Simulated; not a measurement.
# C2H4Cl2F2, r2SCAN: a self-consistent calculation at fixed positions

Program: an electronic-structure code (development build), plane waves with its own PAW datasets. The cell is strained, with displaced atoms. It was generated, and needn't be a real material.

## Input

Lengths are in Å, energies in eV and positions fractional. Keys for the starting density, mixing and convergence are left out.

```yaml
crystal:
  lattice:
    - [6.850126, -0.004247, 0.005362]
    - [-0.002603, 4.210838, -0.050439]
    - [-1.583868, -0.057014, 4.852726]
  atoms:
    - { symbol: C, position: [0.18769, 0.857295, 0.364118] }
    - { symbol: C, position: [0.812692, 0.354703, 0.644884] }
    - { symbol: H, position: [0.152772, 0.623764, 0.289437] }
    - { symbol: H, position: [0.850105, 0.121777, 0.70538] }
    - { symbol: H, position: [0.26157, 0.892237, 0.565949] }
    - { symbol: H, position: [0.731109, 0.395963, 0.420181] }
    - { symbol: Cl, position: [0.369973, 0.978291, 0.16739] }
    - { symbol: Cl, position: [0.632939, 0.486581, 0.837506] }
    - { symbol: F, position: [0.011747, 0.043006, 0.244975] }
    - { symbol: F, position: [0.979431, 0.549593, 0.73184] }
kpoints:
  mp_grid: { grid: [3, 4, 4], shift: [0.5, 0.5, 0.5] }
magnetization:
  spin_polarized: false
scf:
  occupations: { method: fermi_dirac, width: 0.1472 }
  lower_state_search: "off"
hamiltonian:
  pseudopotentials: { kind: paw }
  xc: r2scan
basis:
  ecutwfc: 500
```

## Result

- Free energy: -4354.0270 eV per cell, -435.4027 eV per atom (its zero depends on the PAW datasets)
- Energy extrapolated to zero smearing: -4354.0270 eV per cell
- Valence electrons: 40
- k-points at the start of the run: 24
- Spin: not polarised

Electrons near each atom are the smooth valence density's integral over a sphere (radii in Å: C 1.06, H 0.66, Cl 1.28, F 0.96). The spheres may overlap, only waves up to 11 Å⁻¹ are summed, and the values aren't ionic charges.

| Atom | Electrons |
|---|---|
| C 1 | 4.59 |
| C 2 | 4.69 |
| H 3 | 0.94 |
| H 4 | 0.94 |
| H 5 | 0.99 |
| H 6 | 0.83 |
| Cl 7 | 6.24 |
| Cl 8 | 6.27 |
| F 9 | 6.80 |
| F 10 | 6.86 |

Long-wave Fourier components of the smooth valence density, as its integral over the cell times exp(-iG·r), in electrons:

| h k l | d, Å | Re | Im |
|---|---|---|---|
| 1 0 0 | 6.513 | 8.45 | 0.44 |
| 0 0 1 | 4.853 | -0.85 | -0.10 |
| 1 0 -1 | 4.640 | 7.09 | 0.04 |
| 0 1 0 | 4.210 | 0.08 | 0.48 |
| 1 -1 0 | 3.550 | -5.65 | -10.5 |
| 1 1 0 | 3.522 | 5.85 | -10.2 |
| 1 0 1 | 3.417 | -14.8 | 0.19 |
| 2 0 0 | 3.257 | 5.16 | 0.57 |
| 0 1 -1 | 3.218 | -0.38 | 17.7 |
| 2 0 -1 | 3.201 | 1.98 | 0.07 |
| 1 1 -1 | 3.144 | -0.29 | 6.06 |
| 0 1 1 | 3.143 | 1.44 | -17.8 |
| 1 -1 -1 | 3.092 | 1.24 | 6.33 |
| 1 -1 1 | 2.682 | 5.30 | -6.08 |

This state isn't known to be the ground state.
